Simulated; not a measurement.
# CsAs, a composed functional: a self-consistent calculation at fixed positions

Program: an electronic-structure code (development build), plane waves with its own PAW datasets. The cell is a known structure type with other elements put in, at an estimated volume. It was generated, and needn't be a real material.

## Input

Lengths are in Å, energies in eV and positions fractional. Keys for the starting density, mixing and convergence are left out.

```yaml
crystal:
  lattice:
    - [0.0, 3.221793, 3.221793]
    - [3.221793, 0.0, 3.221793]
    - [3.221793, 3.221793, 0.0]
  atoms:
    - { symbol: Cs, position: [0.0, 0.0, 0.0] }
    - { symbol: As, position: [0.5, 0.5, 0.5] }
kpoints:
  mp_grid: { grid: [5, 5, 5], shift: [0.0, 0.0, 0.0] }
magnetization:
  spin_polarized: false
scf:
  occupations: { method: gaussian, width: 0.0239 }
  lower_state_search: "off"
hamiltonian:
  pseudopotentials: { kind: paw }
  xc: { exchange: { pbe: 0.23, rpbe: 0.77 }, correlation: pbe }
basis:
  ecutwfc: 420
```

## Result

- Free energy: -10536.9444 eV per cell, -5268.4722 eV per atom (its zero depends on the PAW datasets)
- Energy extrapolated to zero smearing: -10536.9413 eV per cell
- Valence electrons: 24
- k-points at the start of the run: 10
- Spin: not polarised

Electrons near each atom are the smooth valence density's integral over a sphere (radii in Å: Cs 1.40, As 1.40). The spheres may overlap, only waves up to 11 Å⁻¹ are summed, and the values aren't ionic charges.

| Atom | Electrons |
|---|---|
| Cs 1 | 6.75 |
| As 2 | 13.83 |

Long-wave Fourier components of the smooth valence density, as its integral over the cell times exp(-iG·r), in electrons:

| h k l | d, Å | Re | Im |
|---|---|---|---|
| 0 0 1 | 3.720 | -7.13 | 0.00 |
| 0 1 0 | 3.720 | -7.13 | 0.00 |
| 1 0 0 | 3.720 | -7.13 | 0.00 |
| 1 1 1 | 3.720 | -7.13 | 0.00 |
| 0 1 1 | 3.222 | 14.0 | 0.00 |
| 1 0 1 | 3.222 | 14.0 | 0.00 |
| 1 1 0 | 3.222 | 14.0 | 0.00 |
| 0 1 -1 | 2.278 | 9.34 | 0.00 |
| 1 0 -1 | 2.278 | 9.34 | 0.00 |
| 1 1 2 | 2.278 | 9.34 | 0.00 |
| 1 -1 0 | 2.278 | 9.34 | 0.00 |
| 1 2 1 | 2.278 | 9.34 | 0.00 |
| 2 1 1 | 2.278 | 9.34 | 0.00 |
| 0 1 2 | 1.943 | -6.43 | 0.00 |

This state isn't known to be the ground state.
